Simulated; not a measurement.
# N3Cd3B, PBE: a self-consistent calculation at fixed positions

Program: an electronic-structure code (development build), plane waves with its own PAW datasets. The cell is a known structure type with other elements put in, then strained and with its atoms displaced. It was generated, and needn't be a real material.

## Input

Lengths are in Å, energies in eV and positions fractional. Keys for the starting density, mixing and convergence are left out.

```yaml
crystal:
  lattice:
    - [3.459201, -0.000151, -0.019193]
    - [-0.000151, 3.434249, -0.002668]
    - [-0.044415, -0.006174, 7.983637]
  atoms:
    - { symbol: "N", position: [0.005679, 0.987916, 0.335863] }
    - { symbol: "N", position: [0.992266, 0.001907, 0.658225] }
    - { symbol: Cd, position: [0.499975, 0.494096, 0.278049] }
    - { symbol: Cd, position: [0.493519, 0.499361, 0.725916] }
    - { symbol: "N", position: [0.492003, 0.493614, 0.003142] }
    - { symbol: Cd, position: [0.007119, 0.996703, 0.001233] }
    - { symbol: B, position: [0.987306, 0.995978, 0.496971] }
kpoints:
  mp_grid: { grid: [5, 5, 3], shift: [0.0, 0.5, 0.0] }
magnetization:
  spin_polarized: false
scf:
  occupations: { method: fermi_dirac }
  lower_state_search: "off"
hamiltonian:
  pseudopotentials: { kind: paw }
  xc: pbe
basis:
  ecutwfc: 420
```

## Result

- Free energy: -26069.2151 eV per cell, -3724.1736 eV per atom (its zero depends on the PAW datasets)
- Energy extrapolated to zero smearing: -26069.2023 eV per cell
- Valence electrons: 78
- k-points at the start of the run: 38
- Spin: not polarised

Electrons near each atom are the smooth valence density's integral over a sphere (radii in Å: N 1.02, Cd 1.40, B 1.15). The spheres may overlap, only waves up to 11 Å⁻¹ are summed, and the values aren't ionic charges.

| Atom | Electrons |
|---|---|
| N 1 | 5.12 |
| N 2 | 5.11 |
| Cd 3 | 18.71 |
| Cd 4 | 18.68 |
| N 5 | 4.69 |
| Cd 6 | 18.65 |
| B 7 | 4.78 |

Long-wave Fourier components of the smooth valence density, as its integral over the cell times exp(-iG·r), in electrons:

| h k l | d, Å | Re | Im |
|---|---|---|---|
| 0 0 1 | 7.983 | 9.74 | -0.31 |
| 0 0 2 | 3.992 | -11.7 | 0.26 |
| 1 0 0 | 3.459 | -9.17 | -1.27 |
| 0 1 0 | 3.434 | -9.12 | -0.17 |
| 1 0 -1 | 3.187 | 9.30 | -0.68 |
| 1 0 1 | 3.161 | 9.85 | -1.03 |
| 0 1 -1 | 3.156 | 9.75 | 0.28 |
| 0 1 1 | 3.153 | 9.40 | -0.10 |
| 0 0 3 | 2.661 | 32.3 | -0.61 |
| 1 0 -2 | 2.629 | 30.6 | 0.55 |
| 0 1 -2 | 2.605 | 30.6 | 1.24 |
| 0 1 2 | 2.601 | 30.3 | -0.18 |
| 1 0 2 | 2.600 | 30.5 | -0.86 |
| 1 -1 0 | 2.437 | 43.6 | -0.82 |

This state isn't known to be the ground state.
